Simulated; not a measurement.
# Mo2O8Sr2, LDA: a self-consistent calculation at fixed positions

Program: an electronic-structure code (development build), plane waves with its own PAW datasets. The cell is a known structure type with other elements put in, at an estimated volume. It was generated, and needn't be a real material.

## Input

Lengths are in Å, energies in eV and positions fractional. Keys for the starting density, mixing and convergence are left out.

```yaml
crystal:
  lattice:
    - [0.0, 5.49353055, 0.0]
    - [5.49353055, 0.0, 0.0]
    - [2.74676477, 2.74676477, -5.28726828]
  atoms:
    - { symbol: Mo, position: [0.0, 0.0, 0.0] }
    - { symbol: Mo, position: [0.5, 0.5, 0.0] }
    - { symbol: O, position: [0.4424, 0.4424, 0.7524] }
    - { symbol: O, position: [0.5576, 0.1948, 0.2476] }
    - { symbol: O, position: [0.8052, 0.8052, 0.7524] }
    - { symbol: O, position: [0.1948, 0.5576, 0.2476] }
    - { symbol: O, position: [0.9424, 0.3052, 0.7524] }
    - { symbol: O, position: [0.0576, 0.0576, 0.2476] }
    - { symbol: O, position: [0.3052, 0.9424, 0.7524] }
    - { symbol: O, position: [0.6948, 0.6948, 0.2476] }
    - { symbol: Sr, position: [0.75, 0.25, 0.5] }
    - { symbol: Sr, position: [0.25, 0.75, 0.5] }
kpoints:
  mp_grid: { grid: [4, 4, 4], shift: [0.0, 0.0, 0.5] }
magnetization:
  spin_polarized: false
scf:
  occupations: { method: fermi_dirac, width: 0.0209 }
  lower_state_search: "off"
hamiltonian:
  pseudopotentials: { kind: paw }
  xc: lda
basis:
  ecutwfc: 420
```

## Result

- Free energy: -21023.1583 eV per cell, -1751.9299 eV per atom (its zero depends on the PAW datasets)
- Energy extrapolated to zero smearing: -21023.1583 eV per cell
- Valence electrons: 96
- k-points at the start of the run: 11
- Spin: not polarised

Electrons near each atom are the smooth valence density's integral over a sphere (radii in Å: Mo 1.40, O 0.95, Sr 1.40). The spheres may overlap, only waves up to 11 Å⁻¹ are summed, and the values aren't ionic charges.

| Atom | Electrons |
|---|---|
| Mo 1 | 13.01 |
| Mo 2 | 13.01 |
| O 3 | 5.62 |
| O 4 | 5.62 |
| O 5 | 5.62 |
| O 6 | 5.62 |
| O 7 | 5.62 |
| O 8 | 5.62 |
| O 9 | 5.62 |
| O 10 | 5.62 |
| Sr 11 | 8.28 |
| Sr 12 | 8.28 |

Long-wave Fourier components of the smooth valence density, as its integral over the cell times exp(-iG·r), in electrons:

| h k l | d, Å | Re | Im |
|---|---|---|---|
| 0 0 1 | 5.287 | 7.65 | 0.00 |
| 1 -1 0 | 3.885 | 13.5 | 0.00 |
| 1 1 1 | 3.885 | 13.5 | 0.00 |
| 1 -1 1 | 3.131 | 25.5 | 0.00 |
| 1 -1 -1 | 3.131 | 25.5 | 0.00 |
| 1 1 0 | 3.131 | 25.5 | 0.00 |
| 1 1 2 | 3.131 | 25.5 | 0.00 |
| 0 2 1 | 2.747 | 0.30 | 0.00 |
| 2 0 1 | 2.747 | 0.30 | 0.00 |
| 0 0 2 | 2.644 | -11.7 | 0.00 |
| 0 2 0 | 2.438 | 4.38 | 0.00 |
| 0 2 2 | 2.438 | 4.38 | 0.00 |
| 2 0 0 | 2.438 | 4.38 | 0.00 |
| 2 0 2 | 2.438 | 4.38 | 0.00 |

This state isn't known to be the ground state.
